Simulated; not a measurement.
# HoGe6I6, r2SCAN: a self-consistent calculation at fixed positions

Program: an electronic-structure code (development build), plane waves with its own PAW datasets. The cell is a known structure type with other elements put in, then strained and with its atoms displaced. It was generated, and needn't be a real material.

## Input

Lengths are in Å, energies in eV and positions fractional. Keys for the starting density, mixing and convergence are left out.

```yaml
crystal:
  lattice:
    - [3.306311, 5.834136, -0.135611]
    - [-3.147851, 5.742649, -0.04118]
    - [-0.151523, -0.163781, 10.367797]
  atoms:
    - { symbol: Ho, position: [0.054579, 0.975658, 0.005423] }
    - { symbol: Ge, position: [0.363009, 0.344375, 0.489892] }
    - { symbol: Ge, position: [0.61443, 0.741908, 0.509318] }
    - { symbol: Ge, position: [0.362763, 0.338219, 0.997175] }
    - { symbol: Ge, position: [0.648777, 0.662173, 0.986358] }
    - { symbol: Ge, position: [0.063701, 0.964199, 0.362636] }
    - { symbol: Ge, position: [0.006975, 0.003897, 0.621656] }
    - { symbol: I, position: [0.538559, 0.493565, 0.270239] }
    - { symbol: I, position: [0.502104, 0.018727, 0.236731] }
    - { symbol: I, position: [0.99462, 0.472556, 0.248451] }
    - { symbol: I, position: [0.958801, 0.495509, 0.733894] }
    - { symbol: I, position: [0.50387, 0.969095, 0.735875] }
    - { symbol: I, position: [0.472877, 0.522949, 0.725277] }
kpoints:
  mp_grid: { grid: [3, 3, 2], shift: [0.5, 0.5, 0.5] }
magnetization:
  spin_polarized: false
scf:
  occupations: { method: fermi_dirac, width: 0.0682 }
  lower_state_search: standard
hamiltonian:
  pseudopotentials: { kind: paw }
  xc: r2scan
basis:
  ecutwfc: 500
```

## Result

- Free energy: -82303.7913 eV per cell, -6331.0609 eV per atom (its zero depends on the PAW datasets)
- Energy extrapolated to zero smearing: -82303.5982 eV per cell
- Valence electrons: 207
- k-points at the start of the run: 9
- Spin: not polarised

Electrons near each atom are the smooth valence density's integral over a sphere (radii in Å: Ho 1.40, Ge 1.40, I 1.40). The spheres may overlap, only waves up to 11 Å⁻¹ are summed, and the values aren't ionic charges.

| Atom | Electrons |
|---|---|
| Ho 1 | 18.71 |
| Ge 2 | 12.44 |
| Ge 3 | 12.54 |
| Ge 4 | 12.43 |
| Ge 5 | 12.48 |
| Ge 6 | 12.46 |
| Ge 7 | 12.46 |
| I 8 | 15.11 |
| I 9 | 15.10 |
| I 10 | 15.09 |
| I 11 | 15.11 |
| I 12 | 15.16 |
| I 13 | 15.13 |

Long-wave Fourier components of the smooth valence density, as its integral over the cell times exp(-iG·r), in electrons:

| h k l | d, Å | Re | Im |
|---|---|---|---|
| 0 0 1 | 10.361 | -4.63 | -0.43 |
| 1 1 0 | 5.785 | -5.19 | -14.0 |
| 1 0 0 | 5.700 | -20.8 | -6.34 |
| 0 1 0 | 5.570 | -7.22 | 6.94 |
| 0 0 2 | 5.180 | -18.2 | -7.35 |
| 1 1 -1 | 5.117 | -2.37 | -0.79 |
| 1 0 -1 | 5.081 | 7.59 | 0.93 |
| 1 1 1 | 4.987 | 3.53 | -3.39 |
| 0 1 1 | 4.926 | -7.79 | -3.05 |
| 1 0 1 | 4.911 | 2.22 | -3.25 |
| 0 1 -1 | 4.886 | 8.84 | 0.04 |
| 1 1 -2 | 3.919 | 21.4 | 3.70 |
| 1 0 -2 | 3.913 | 4.74 | -9.08 |
| 0 1 2 | 3.812 | 18.9 | -0.04 |

This state isn't known to be the ground state.
